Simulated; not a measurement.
# O4Na10Cu2SRu, r2SCAN: a self-consistent calculation at fixed positions

Program: an electronic-structure code (development build), plane waves with its own PAW datasets. The cell is a crystal's, with a point defect. It was generated, and needn't be a real material.

## Input

Lengths are in Å, energies in eV and positions fractional. Keys for the starting density, mixing and convergence are left out.

```yaml
crystal:
  lattice:
    - [9.283857, 0.048425, -0.040817]
    - [0.024213, 4.580148, -0.013329]
    - [4.605185, 0.000214, 8.306206]
  atoms:
    - { symbol: O, position: [0.385395, 0.994856, 0.224122] }
    - { symbol: O, position: [0.888959, 0.001159, 0.222396] }
    - { symbol: O, position: [0.112857, 0.002805, 0.773986] }
    - { symbol: O, position: [0.610492, 0.998453, 0.783865] }
    - { symbol: Na, position: [0.115735, 0.000575, 0.262324] }
    - { symbol: Na, position: [0.61707, 0.005084, 0.26225] }
    - { symbol: Na, position: [0.368749, 0.496154, 0.259837] }
    - { symbol: Na, position: [0.86916, 0.502301, 0.260369] }
    - { symbol: Na, position: [0.380995, 0.00306, 0.736094] }
    - { symbol: Na, position: [0.884399, 0.994695, 0.73599] }
    - { symbol: Na, position: [0.131478, 0.505524, 0.736822] }
    - { symbol: Na, position: [0.631235, 0.502898, 0.735821] }
    - { symbol: Cu, position: [0.998526, 0.004567, 0.999415] }
    - { symbol: Cu, position: [0.502547, 0.004001, 0.996289] }
    - { symbol: Na, position: [0.251008, 0.999927, 0.500006] }
    - { symbol: Na, position: [0.750114, 0.994821, 0.500008] }
    - { symbol: S, position: [0.997982, 0.494994, 0.503257] }
    - { symbol: Ru, position: [0.503702, 0.497058, 0.501739] }
kpoints:
  mp_grid: { grid: [3, 4, 2], shift: [0.5, 0.5, 0.0] }
magnetization:
  spin_polarized: false
scf:
  occupations: { method: fermi_dirac, width: 0.1046 }
  lower_state_search: "off"
hamiltonian:
  pseudopotentials: { kind: paw }
  xc: r2scan
basis:
  ecutwfc: 500
```

## Result

- Free energy: -37222.6142 eV per cell, -2067.9230 eV per atom (its zero depends on the PAW datasets)
- Energy extrapolated to zero smearing: -37222.3845 eV per cell
- Valence electrons: 174
- k-points at the start of the run: 12
- Spin: not polarised

Electrons near each atom are the smooth valence density's integral over a sphere (radii in Å: O 0.95, Na 1.40, Cu 1.40, S 1.32, Ru 1.40). The spheres may overlap, only waves up to 11 Å⁻¹ are summed, and the values aren't ionic charges.

| Atom | Electrons |
|---|---|
| O 1 | 5.64 |
| O 2 | 5.65 |
| O 3 | 5.65 |
| O 4 | 5.68 |
| Na 5 | 8.34 |
| Na 6 | 8.38 |
| Na 7 | 8.37 |
| Na 8 | 8.38 |
| Na 9 | 8.39 |
| Na 10 | 8.35 |
| Na 11 | 8.38 |
| Na 12 | 8.38 |
| Cu 13 | 18.90 |
| Cu 14 | 19.07 |
| Na 15 | 8.39 |
| Na 16 | 8.36 |
| S 17 | 5.25 |
| Ru 18 | 14.90 |

Long-wave Fourier components of the smooth valence density, as its integral over the cell times exp(-iG·r), in electrons:

| h k l | d, Å | Re | Im |
|---|---|---|---|
| 0 0 1 | 8.326 | -2.41 | 0.69 |
| 1 0 0 | 8.139 | -9.29 | 0.60 |
| 1 0 1 | 8.078 | 9.42 | -0.19 |
| 1 0 -1 | 4.783 | 8.15 | 0.64 |
| 1 0 2 | 4.746 | -9.18 | 0.15 |
| 2 0 1 | 4.642 | 53.8 | 0.81 |
| 0 1 0 | 4.580 | 53.7 | -0.78 |
| 0 0 2 | 4.163 | -15.2 | -0.26 |
| 2 0 0 | 4.069 | 38.1 | -0.52 |
| 2 0 2 | 4.039 | 37.5 | -0.20 |
| 0 1 -1 | 4.023 | 37.8 | -0.95 |
| 1 1 0 | 4.012 | 7.75 | 0.33 |
| 0 1 1 | 4.003 | 36.5 | -0.58 |
| 1 1 1 | 3.995 | -7.83 | 0.19 |

This state isn't known to be the ground state.
